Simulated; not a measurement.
# Ag2Te4Ga2, r2SCAN: a self-consistent calculation at fixed positions

Program: an electronic-structure code (development build), plane waves with its own PAW datasets. The cell is a known structure type with other elements put in, at an estimated volume, with no exact symmetry. It was generated, and needn't be a real material.

## Input

Lengths are in Å, energies in eV and positions fractional. Keys for the starting density, mixing and convergence are left out.

```yaml
crystal:
  lattice:
    - [-0.01689125, 6.05693044, -0.00567222]
    - [6.08383406, -0.01689125, -0.01562087]
    - [3.04899062, 3.02565541, -6.0221294]
  atoms:
    - { symbol: Ag, position: [0.999045, 0.969708, 0.997929] }
    - { symbol: Ag, position: [0.739787, 0.239121, 0.497424] }
    - { symbol: Te, position: [0.435407, 0.439702, 0.70253] }
    - { symbol: Te, position: [0.637448, 0.154775, 0.221799] }
    - { symbol: Te, position: [0.886186, 0.922392, 0.718026] }
    - { symbol: Te, position: [0.138564, 0.662579, 0.232374] }
    - { symbol: Ga, position: [0.45426, 0.461266, 0.036229] }
    - { symbol: Ga, position: [0.274694, 0.804861, 0.479629] }
kpoints:
  mp_grid: { grid: [4, 4, 3], shift: [0.0, 0.0, 0.0] }
magnetization:
  spin_polarized: false
scf:
  occupations: { method: tetrahedron }
  lower_state_search: "off"
hamiltonian:
  pseudopotentials: { kind: paw }
  xc: r2scan
basis:
  ecutwfc: 500
```

## Result

- Free energy: -50768.2105 eV per cell, -6346.0263 eV per atom (its zero depends on the PAW datasets)
- Valence electrons: 128
- k-points at the start of the run: 26
- Spin: not polarised

Electrons near each atom are the smooth valence density's integral over a sphere (radii in Å: Ag 1.40, Te 1.40, Ga 1.40). The spheres may overlap, only waves up to 11 Å⁻¹ are summed, and the values aren't ionic charges.

| Atom | Electrons |
|---|---|
| Ag 1 | 18.32 |
| Ag 2 | 18.40 |
| Te 3 | 14.28 |
| Te 4 | 14.37 |
| Te 5 | 14.35 |
| Te 6 | 14.33 |
| Ga 7 | 12.13 |
| Ga 8 | 12.09 |

Long-wave Fourier components of the smooth valence density, as the integral over the cell of the density times exp(-iG·r), in electrons:

| h k l | d, Å | Re | Im |
|---|---|---|---|
| 0 0 1 | 6.011 | -3.06 | -4.59 |
| 0 1 1 | 5.440 | 2.01 | 7.43 |
| 0 1 0 | 5.417 | 10.2 | -3.75 |
| 1 0 1 | 5.413 | 4.22 | -6.95 |
| 1 0 0 | 5.405 | 0.72 | 5.64 |
| 1 -1 0 | 4.304 | -0.15 | -4.36 |
| 1 1 1 | 4.280 | 1.34 | 11.9 |
| 1 -1 -1 | 3.503 | 43.9 | -41.9 |
| 1 -1 1 | 3.496 | 33.0 | 39.2 |
| 1 1 2 | 3.495 | 44.8 | -38.4 |
| 1 1 0 | 3.479 | 61.6 | 42.3 |
| 0 1 2 | 3.355 | 4.34 | -0.02 |
| 1 0 2 | 3.345 | 5.71 | 6.69 |
| 1 0 -1 | 3.339 | 12.2 | -7.48 |

This state isn't known to be the ground state.
